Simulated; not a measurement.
# H16Ru4Mg8, a composed functional: a self-consistent calculation at fixed positions

Program: an electronic-structure code (development build), plane waves with its own PAW datasets. The cell is a slab in vacuum. It was generated, and needn't be a real material.

## Input

Lengths are in Å, energies in eV and positions fractional. Keys for the starting density, mixing and convergence are left out.

```yaml
crystal:
  lattice:
    - [4.803456, 0.0, 0.0]
    - [-0.143273, -5.446958, 0.0]
    - [0.0, 0.0, 26.43674148]
  atoms:
    - { symbol: H, position: [0.528981, 0.619399, 0.45657954] }
    - { symbol: H, position: [0.52813, 0.322218, 0.65771381] }
    - { symbol: H, position: [0.963981, 0.222765, 0.34437826] }
    - { symbol: H, position: [0.00811, 0.001211, 0.54338019] }
    - { symbol: H, position: [0.501499, 0.232506, 0.33845062] }
    - { symbol: H, position: [0.499199, 0.02603, 0.54141626] }
    - { symbol: H, position: [0.00745, 0.599558, 0.45557122] }
    - { symbol: H, position: [0.985418, 0.30639, 0.65053034] }
    - { symbol: Ru, position: [0.733296, 0.747029, 0.42209961] }
    - { symbol: Ru, position: [0.741387, 0.546392, 0.63001973] }
    - { symbol: Ru, position: [0.210193, 0.082494, 0.371622] }
    - { symbol: Ru, position: [0.238907, 0.851869, 0.56777909] }
    - { symbol: H, position: [0.777049, 0.579068, 0.37574609] }
    - { symbol: H, position: [0.784873, 0.401989, 0.57786158] }
    - { symbol: H, position: [0.274354, 0.207701, 0.41488832] }
    - { symbol: H, position: [0.224755, 0.046229, 0.61729159] }
    - { symbol: H, position: [0.257448, 0.861921, 0.32152223] }
    - { symbol: H, position: [0.204249, 0.637379, 0.53440927] }
    - { symbol: H, position: [0.704033, 0.965222, 0.4703453] }
    - { symbol: H, position: [0.768726, 0.767652, 0.66680701] }
    - { symbol: Mg, position: [0.775927, 0.882336, 0.33119612] }
    - { symbol: Mg, position: [0.744346, 0.688122, 0.52861123] }
    - { symbol: Mg, position: [0.257271, 0.903494, 0.47017981] }
    - { symbol: Mg, position: [0.272586, 0.745105, 0.67847777] }
    - { symbol: Mg, position: [0.238152, 0.518922, 0.38515709] }
    - { symbol: Mg, position: [0.254161, 0.366984, 0.58494912] }
    - { symbol: Mg, position: [0.786288, 0.2389, 0.41895968] }
    - { symbol: Mg, position: [0.759369, 0.988966, 0.61392612] }
kpoints:
  mp_grid: { grid: [4, 4, 1], shift: [0.5, 0.5, 0.0] }
magnetization:
  spin_polarized: false
scf:
  occupations: { method: fermi_dirac, width: 0.0522 }
  lower_state_search: "off"
hamiltonian:
  pseudopotentials: { kind: paw }
  xc: { exchange: r2scan, correlation: pbe }
efield:
  axis: 3
  dipole_correction: true
  amplitude: 0.283
basis:
  ecutwfc: 500
```

## Result

- Free energy: -39231.7688 eV per cell, -1401.1346 eV per atom (its zero depends on the PAW datasets)
- Energy extrapolated to zero smearing: -39231.7688 eV per cell
- Valence electrons: 160
- k-points at the start of the run: 8
- Spin: not polarised

Electrons near each atom are the smooth valence density's integral over a sphere (radii in Å: H 0.66, Ru 1.40, Mg 1.40). The spheres may overlap, only waves up to 11 Å⁻¹ are summed, and the values aren't ionic charges.

| Atom | Electrons |
|---|---|
| H 1 | 0.82 |
| H 2 | 0.65 |
| H 3 | 0.75 |
| H 4 | 0.79 |
| H 5 | 0.64 |
| H 6 | 0.70 |
| H 7 | 0.68 |
| H 8 | 0.64 |
| Ru 9 | 15.81 |
| Ru 10 | 15.58 |
| Ru 11 | 15.87 |
| Ru 12 | 15.94 |
| H 13 | 0.80 |
| H 14 | 0.75 |
| H 15 | 0.98 |
| H 16 | 0.73 |
| H 17 | 0.64 |
| H 18 | 0.86 |
| H 19 | 0.71 |
| H 20 | 0.78 |
| Mg 21 | 9.00 |
| Mg 22 | 9.08 |
| Mg 23 | 9.11 |
| Mg 24 | 8.67 |
| Mg 25 | 9.16 |
| Mg 26 | 9.04 |
| Mg 27 | 9.12 |
| Mg 28 | 9.20 |

Long-wave Fourier components of the smooth valence density, as the integral over the cell of the density times exp(-iG·r), in electrons:

| h k l | d, Å | Re | Im |
|---|---|---|---|
| 0 0 1 | 26.437 | -123 | -0.65 |
| 0 0 2 | 13.218 | 40.5 | 1.78 |
| 0 0 3 | 8.812 | 32.7 | -2.21 |
| 0 0 4 | 6.609 | -58.5 | 0.32 |
| 0 1 0 | 5.447 | 11.9 | 34.5 |
| 0 1 1 | 5.335 | -18.7 | -41.6 |
| 0 1 -1 | 5.335 | 0.36 | -12.7 |
| 0 0 5 | 5.287 | 42.2 | 3.36 |
| 0 1 2 | 5.036 | 15.0 | 28.4 |
| 0 1 -2 | 5.036 | -7.22 | -2.90 |
| 1 0 0 | 4.802 | 4.76 | 0.57 |
| 1 0 1 | 4.724 | -3.21 | -5.27 |
| 1 0 -1 | 4.724 | -3.76 | 4.34 |
| 0 1 3 | 4.633 | -5.97 | -8.69 |

This state isn't known to be the ground state.
